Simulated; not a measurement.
# HoH2DyS2Rb, r2SCAN: a self-consistent calculation at fixed positions

Program: an electronic-structure code (development build), plane waves with its own PAW datasets. The cell is a stack of two films. It was generated, and needn't be a real material.

## Input

Lengths are in Å, energies in eV and positions fractional. Keys for the starting density, mixing and convergence are left out.

```yaml
crystal:
  lattice:
    - [3.9456, 0.080752, 0.009553]
    - [1.902865, -3.34154, 0.049903]
    - [0.029663, -0.161793, 12.238451]
  atoms:
    - { symbol: Ho, position: [0.13043, 0.636708, 0.09823], spin: 4.0 }
    - { symbol: H, position: [0.561693, 0.936129, 0.162723] }
    - { symbol: H, position: [0.882482, 0.276657, 0.055513] }
    - { symbol: Dy, position: [0.025955, 0.154869, 0.711564], spin: -5.0 }
    - { symbol: S, position: [0.689999, 0.863592, 0.852168] }
    - { symbol: S, position: [0.395292, 0.48923, 0.577777] }
    - { symbol: Rb, position: [0.667798, 0.838042, 0.364115] }
kpoints:
  mp_grid: { grid: [5, 5, 2], shift: [0.0, 0.5, 0.0] }
magnetization:
  spin_polarized: true
scf:
  occupations: { method: fermi_dirac }
hamiltonian:
  pseudopotentials: { kind: paw }
  xc: r2scan
basis:
  ecutwfc: 500
```

## Result

- Free energy: -27079.7354 eV per cell, -3868.5336 eV per atom (its zero depends on the PAW datasets)
- Energy extrapolated to zero smearing: -27079.6712 eV per cell
- Valence electrons: 64
- k-points at the start of the run: 26
- Spin: collinear
- Total spin moment of the cell: about -0.8 μB

Electrons near each atom are the smooth valence density's integral over a sphere (radii in Å: Ho 1.40, H 0.66, Dy 1.40, S 1.32, Rb 1.40). The spheres may overlap, only waves up to 11 Å⁻¹ are summed, and the values aren't ionic charges. The spin moments are the program's own, from other spheres that don't overlap.

| Atom | Electrons | Spin moment, μB |
|---|---|---|
| Ho 1 | 18.73 | 3.56 |
| H 2 | 0.68 | 0.01 |
| H 3 | 0.68 | -0.01 |
| Dy 4 | 17.64 | -4.89 |
| S 5 | 5.30 | -0.01 |
| S 6 | 5.37 | 0.01 |
| Rb 7 | 7.49 | 0.03 |

Long-wave Fourier components of the smooth valence density, as its integral over the cell times exp(-iG·r), in electrons:

| h k l | d, Å | Re | Im |
|---|---|---|---|
| 0 0 1 | 12.235 | 6.19 | 6.83 |
| 0 0 2 | 6.117 | -8.46 | -19.1 |
| 0 0 3 | 4.078 | 5.29 | -25.1 |
| 1 0 0 | 3.469 | 17.1 | -6.65 |
| 0 1 0 | 3.379 | 0.20 | 5.55 |
| 1 1 0 | 3.346 | 1.47 | 4.75 |
| 1 0 -1 | 3.345 | 10.0 | -13.8 |
| 1 0 1 | 3.329 | 6.30 | 0.74 |
| 0 1 1 | 3.280 | 11.4 | 20.1 |
| 1 1 1 | 3.243 | 17.0 | 19.6 |
| 0 1 -1 | 3.235 | -24.7 | -0.60 |
| 1 1 -1 | 3.213 | -18.5 | 4.97 |
| 0 0 4 | 3.059 | -11.4 | -3.51 |
| 1 0 -2 | 3.029 | 9.40 | 12.1 |

This state isn't known to be the ground state. An open f shell has many self-consistent states, and a run often ends in a higher one.
